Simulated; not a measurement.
# Sc4Au4Si4Pt5Cr5S10, a composed functional: a self-consistent calculation at fixed positions

Program: an electronic-structure code (development build), plane waves with its own PAW datasets. The cell is a stack of two films. It was generated, and needn't be a real material.

## Input

Lengths are in Å, energies in eV and positions fractional. Keys for the starting density, mixing and convergence are left out.

```yaml
crystal:
  lattice:
    - [7.712132, -0.025755, -0.03506]
    - [-0.974993, 3.822095, -0.048489]
    - [-0.09381, -0.292946, 21.261487]
  atoms:
    - { symbol: Sc, position: [0.55147, 0.528728, 0.132037] }
    - { symbol: Sc, position: [0.752473, 0.185945, 0.309179] }
    - { symbol: Au, position: [0.680558, 0.109327, 0.029367] }
    - { symbol: Au, position: [0.900274, 0.771005, 0.195583] }
    - { symbol: Au, position: [0.227443, 0.931671, 0.127604] }
    - { symbol: Au, position: [0.449359, 0.508818, 0.310634] }
    - { symbol: Sc, position: [0.926944, 0.787976, 0.04577] }
    - { symbol: Sc, position: [0.159672, 0.378137, 0.229053] }
    - { symbol: Si, position: [0.75794, 0.147991, 0.149859] }
    - { symbol: Si, position: [0.985429, 0.783627, 0.337988] }
    - { symbol: Si, position: [0.232861, 0.377959, 0.043245] }
    - { symbol: Si, position: [0.436617, 0.983208, 0.224818] }
    - { symbol: Pt, position: [0.497515, 0.566347, 0.418443] }
    - { symbol: Pt, position: [0.560764, 0.118912, 0.539596] }
    - { symbol: Pt, position: [0.618322, 0.622596, 0.66239] }
    - { symbol: Pt, position: [0.687205, 0.140451, 0.789034] }
    - { symbol: Pt, position: [0.740496, 0.725312, 0.914847] }
    - { symbol: Cr, position: [0.032815, 0.832304, 0.477555] }
    - { symbol: Cr, position: [0.074488, 0.350991, 0.603401] }
    - { symbol: Cr, position: [0.149912, 0.898156, 0.722435] }
    - { symbol: Cr, position: [0.192998, 0.434497, 0.848373] }
    - { symbol: Cr, position: [0.266242, 0.961936, 0.971519] }
    - { symbol: S, position: [0.166329, 0.396789, 0.43324] }
    - { symbol: S, position: [0.255241, 0.905176, 0.55406] }
    - { symbol: S, position: [0.296003, 0.43466, 0.675669] }
    - { symbol: S, position: [0.359989, 0.990271, 0.807338] }
    - { symbol: S, position: [0.429722, 0.491463, 0.922501] }
    - { symbol: S, position: [0.822955, 0.734592, 0.39924] }
    - { symbol: S, position: [0.885465, 0.253834, 0.524506] }
    - { symbol: S, position: [0.94996, 0.758667, 0.645619] }
    - { symbol: S, position: [0.968495, 0.288185, 0.769893] }
    - { symbol: S, position: [0.059043, 0.841588, 0.899222] }
kpoints:
  mp_grid: { grid: [3, 5, 1], shift: [0.0, 0.0, 0.0] }
magnetization:
  spin_polarized: false
scf:
  occupations: { method: fermi_dirac }
  lower_state_search: "off"
hamiltonian:
  pseudopotentials: { kind: paw }
  xc: { exchange: r2scan, correlation: pbe }
basis:
  ecutwfc: 500
```

## Result

- Free energy: -152409.8238 eV per cell, -4762.8070 eV per atom (its zero depends on the PAW datasets)
- Energy extrapolated to zero smearing: -152409.3760 eV per cell
- Valence electrons: 356
- k-points at the start of the run: 8
- Spin: not polarised

Electrons near each atom are the smooth valence density's integral over a sphere (radii in Å: Sc 1.40, Au 1.40, Si 1.40, Pt 1.40, Cr 1.40, S 1.32). The spheres may overlap, only waves up to 11 Å⁻¹ are summed, and the values aren't ionic charges.

| Atom | Electrons |
|---|---|
| Sc 1 | 9.60 |
| Sc 2 | 9.43 |
| Au 3 | 17.87 |
| Au 4 | 18.10 |
| Au 5 | 17.99 |
| Au 6 | 18.09 |
| Sc 7 | 9.45 |
| Sc 8 | 9.45 |
| Si 9 | 3.72 |
| Si 10 | 3.98 |
| Si 11 | 3.40 |
| Si 12 | 3.35 |
| Pt 13 | 16.97 |
| Pt 14 | 16.76 |
| Pt 15 | 16.65 |
| Pt 16 | 16.90 |
| Pt 17 | 16.83 |
| Cr 18 | 13.55 |
| Cr 19 | 13.67 |
| Cr 20 | 13.41 |
| Cr 21 | 13.37 |
| Cr 22 | 13.50 |
| S 23 | 5.35 |
| S 24 | 5.44 |
| S 25 | 5.48 |
| S 26 | 5.41 |
| S 27 | 5.44 |
| S 28 | 5.95 |
| S 29 | 5.54 |
| S 30 | 5.57 |
| S 31 | 5.62 |
| S 32 | 5.57 |

Long-wave Fourier components of the smooth valence density, as its integral over the cell times exp(-iG·r), in electrons:

| h k l | d, Å | Re | Im |
|---|---|---|---|
| 0 0 1 | 21.255 | 7.72 | 0.24 |
| 0 0 2 | 10.627 | 3.15 | -11.1 |
| 1 0 0 | 7.466 | -3.85 | 3.92 |
| 0 0 3 | 7.085 | -7.44 | 1.44 |
| 1 0 -1 | 7.078 | 5.08 | -4.23 |
| 1 0 1 | 7.010 | 8.41 | 10.5 |
| 1 0 -2 | 6.154 | -0.88 | 25.0 |
| 1 0 2 | 6.065 | -9.47 | -14.5 |
| 0 0 4 | 5.314 | -1.55 | 6.18 |
| 1 0 -3 | 5.180 | -25.2 | 5.95 |
| 1 0 3 | 5.100 | -23.5 | 20.5 |
| 1 0 -4 | 4.361 | -1.10 | -9.10 |
| 1 0 4 | 4.298 | 21.7 | 28.1 |
| 0 0 5 | 4.251 | 0.03 | 3.34 |

This state isn't known to be the ground state.
